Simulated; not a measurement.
# Hg4Br4S4Cu4, PBE: a self-consistent calculation at fixed positions

Program: an electronic-structure code (development build), plane waves with its own PAW datasets. The cell is strained, with displaced atoms. It was generated, and needn't be a real material.

## Input

Lengths are in Å, energies in eV and positions fractional. Keys for the starting density, mixing and convergence are left out.

```yaml
crystal:
  lattice:
    - [10.175142, -0.092523, -0.071601]
    - [-0.084895, 9.12895, -0.083311]
    - [-0.029602, -0.037538, 4.163507]
  atoms:
    - { symbol: Hg, position: [0.26293, 0.228568, 0.41274] }
    - { symbol: Hg, position: [0.742871, 0.760554, 0.53125] }
    - { symbol: Br, position: [0.247956, 0.961472, 0.027119] }
    - { symbol: Br, position: [0.737663, 0.02691, 0.01273] }
    - { symbol: Hg, position: [0.501704, 0.501213, 0.528234] }
    - { symbol: Hg, position: [0.022954, 0.510507, 0.480734] }
    - { symbol: S, position: [0.499279, 0.252218, 0.499074] }
    - { symbol: S, position: [0.503733, 0.765593, 0.50061] }
    - { symbol: S, position: [0.976376, 0.739742, 0.464229] }
    - { symbol: S, position: [0.01875, 0.246022, 0.493281] }
    - { symbol: Br, position: [0.259841, 0.54756, 0.943879] }
    - { symbol: Br, position: [0.752899, 0.466775, 0.00383] }
    - { symbol: Cu, position: [0.585455, 0.200626, 0.050293] }
    - { symbol: Cu, position: [0.440561, 0.81262, 0.953611] }
    - { symbol: Cu, position: [0.071206, 0.776257, 0.005279] }
    - { symbol: Cu, position: [0.90066, 0.229735, 0.024564] }
kpoints:
  mp_grid: { grid: [2, 2, 4], shift: [0.0, 0.0, 0.5] }
magnetization:
  spin_polarized: false
scf:
  occupations: { method: fermi_dirac }
  lower_state_search: "off"
hamiltonian:
  pseudopotentials: { kind: paw }
  xc: pbe
basis:
  ecutwfc: 420
```

## Result

- Free energy: -96498.6270 eV per cell, -6031.1642 eV per atom (its zero depends on the PAW datasets)
- Energy extrapolated to zero smearing: -96498.6255 eV per cell
- Valence electrons: 208
- k-points at the start of the run: 8
- Spin: not polarised

Electrons near each atom are the smooth valence density's integral over a sphere (radii in Å: Hg 1.40, Br 1.40, S 1.32, Cu 1.40). The spheres may overlap, only waves up to 11 Å⁻¹ are summed, and the values aren't ionic charges.

| Atom | Electrons |
|---|---|
| Hg 1 | 18.53 |
| Hg 2 | 18.57 |
| Br 3 | 6.14 |
| Br 4 | 6.20 |
| Hg 5 | 18.67 |
| Hg 6 | 18.80 |
| S 7 | 5.58 |
| S 8 | 5.58 |
| S 9 | 5.70 |
| S 10 | 5.35 |
| Br 11 | 6.04 |
| Br 12 | 6.06 |
| Cu 13 | 18.72 |
| Cu 14 | 18.72 |
| Cu 15 | 18.52 |
| Cu 16 | 18.40 |

Long-wave Fourier components of the smooth valence density, as its integral over the cell times exp(-iG·r), in electrons:

| h k l | d, Å | Re | Im |
|---|---|---|---|
| 1 0 0 | 10.173 | -4.79 | 3.29 |
| 0 1 0 | 9.127 | -15.5 | 1.84 |
| 1 -1 0 | 6.857 | -8.47 | -1.00 |
| 1 1 0 | 6.731 | -6.19 | 3.74 |
| 2 0 0 | 5.087 | 33.4 | -4.44 |
| 0 2 0 | 4.563 | -56.2 | -1.10 |
| 2 -1 0 | 4.479 | -30.7 | -5.66 |
| 2 1 0 | 4.408 | -18.1 | 11.8 |
| 1 -2 0 | 4.193 | -10.1 | -3.20 |
| 0 0 1 | 4.163 | 7.02 | -8.31 |
| 1 2 0 | 4.135 | 3.28 | -11.0 |
| 1 0 -1 | 3.872 | 5.47 | 12.1 |
| 1 0 1 | 3.833 | -2.71 | -2.72 |
| 0 1 -1 | 3.814 | 62.3 | 1.37 |

This state isn't known to be the ground state.
